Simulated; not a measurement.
# Fe4Si2O8, PBE +U: a self-consistent calculation at fixed positions

Program: an electronic-structure code (development build), plane waves with its own PAW datasets. The cell matches entry 9005824 of the Crystallography Open Database, at 0.976 times its volume per atom.

## Input

Lengths are in Å, energies in eV and positions fractional. Keys for the starting density, mixing and convergence are left out.

```yaml
crystal:
  lattice:
    - [0.0, 4.09818409, 4.09818409]
    - [4.09818409, 0.0, 4.09818409]
    - [4.09818409, 4.09818409, 0.0]
  atoms:
    - { symbol: Fe, position: [0.625, 0.625, 0.625], spin: 4.0 }
    - { symbol: Fe, position: [0.125, 0.625, 0.625], spin: 4.0 }
    - { symbol: Fe, position: [0.625, 0.625, 0.125], spin: 4.0 }
    - { symbol: Fe, position: [0.625, 0.125, 0.625], spin: -4.0 }
    - { symbol: Si, position: [0.0, 0.0, 0.0] }
    - { symbol: Si, position: [0.25, 0.25, 0.25] }
    - { symbol: O, position: [0.3658, 0.3658, 0.3658] }
    - { symbol: O, position: [0.3474, 0.8842, 0.8842] }
    - { symbol: O, position: [0.3658, 0.3658, 0.9026] }
    - { symbol: O, position: [0.8842, 0.3474, 0.8842] }
    - { symbol: O, position: [0.9026, 0.3658, 0.3658] }
    - { symbol: O, position: [0.8842, 0.8842, 0.8842] }
    - { symbol: O, position: [0.3658, 0.9026, 0.3658] }
    - { symbol: O, position: [0.8842, 0.8842, 0.3474] }
kpoints:
  mp_grid: { grid: [4, 4, 4], shift: [0.0, 0.0, 0.0] }
magnetization:
  spin_polarized: true
scf:
  occupations: { method: fermi_dirac }
hamiltonian:
  pseudopotentials: { kind: paw }
  xc: pbe
  hubbard:
    projectors: all-electron-ortho-atomic
    sites: [{ species: Fe, l: d, u_eff: 2.92 }]
basis:
  ecutwfc: 420
```

## Result

- Free energy: -23733.2158 eV per cell, -1695.2297 eV per atom (its zero depends on the PAW datasets)
- Energy extrapolated to zero smearing: -23733.2158 eV per cell
- Valence electrons: 120
- k-points at the start of the run: 36 (the crystal's symmetry wasn't imposed)
- Spin: collinear
- Total spin moment of the cell: about 8.0 μB

Electrons near each atom are the smooth valence density's integral over a sphere (radii in Å: Fe 1.40, Si 1.40, O 0.95). The spheres may overlap, only waves up to 11 Å⁻¹ are summed, and the values aren't ionic charges. The spin moments are the program's own, from other spheres that don't overlap.

| Atom | Electrons | Spin moment, μB |
|---|---|---|
| Fe 1 | 15.51 | 3.43 |
| Fe 2 | 15.51 | 3.43 |
| Fe 3 | 15.51 | 3.43 |
| Fe 4 | 15.51 | -3.41 |
| Si 5 | 6.97 | 0.01 |
| Si 6 | 6.97 | 0.01 |
| O 7 | 5.86 | 0.04 |
| O 8 | 5.86 | 0.04 |
| O 9 | 5.86 | 0.04 |
| O 10 | 5.86 | 0.10 |
| O 11 | 5.86 | 0.04 |
| O 12 | 5.86 | 0.04 |
| O 13 | 5.86 | 0.10 |
| O 14 | 5.86 | 0.04 |

Long-wave Fourier components of the smooth valence density, as its integral over the cell times exp(-iG·r), in electrons:

| h k l | d, Å | Re | Im |
|---|---|---|---|
| 0 0 1 | 4.732 | -14.4 | 14.4 |
| 0 1 0 | 4.732 | -14.4 | 14.4 |
| 1 0 0 | 4.732 | -14.4 | 14.4 |
| 1 1 1 | 4.732 | -14.4 | -14.4 |
| 0 1 1 | 4.098 | 0.00 | -0.03 |
| 1 0 1 | 4.098 | 0.00 | 0.03 |
| 1 1 0 | 4.098 | 0.00 | -0.03 |
| 0 1 -1 | 2.898 | 2.23 | 0.00 |
| 1 0 -1 | 2.898 | 2.26 | 0.00 |
| 1 1 2 | 2.898 | 2.26 | 0.00 |
| 1 2 1 | 2.898 | 2.23 | 0.00 |
| 1 -1 0 | 2.898 | 2.23 | 0.00 |
| 2 1 1 | 2.898 | 2.26 | 0.00 |
| 0 1 2 | 2.471 | 15.3 | 15.3 |

This state isn't known to be the ground state.
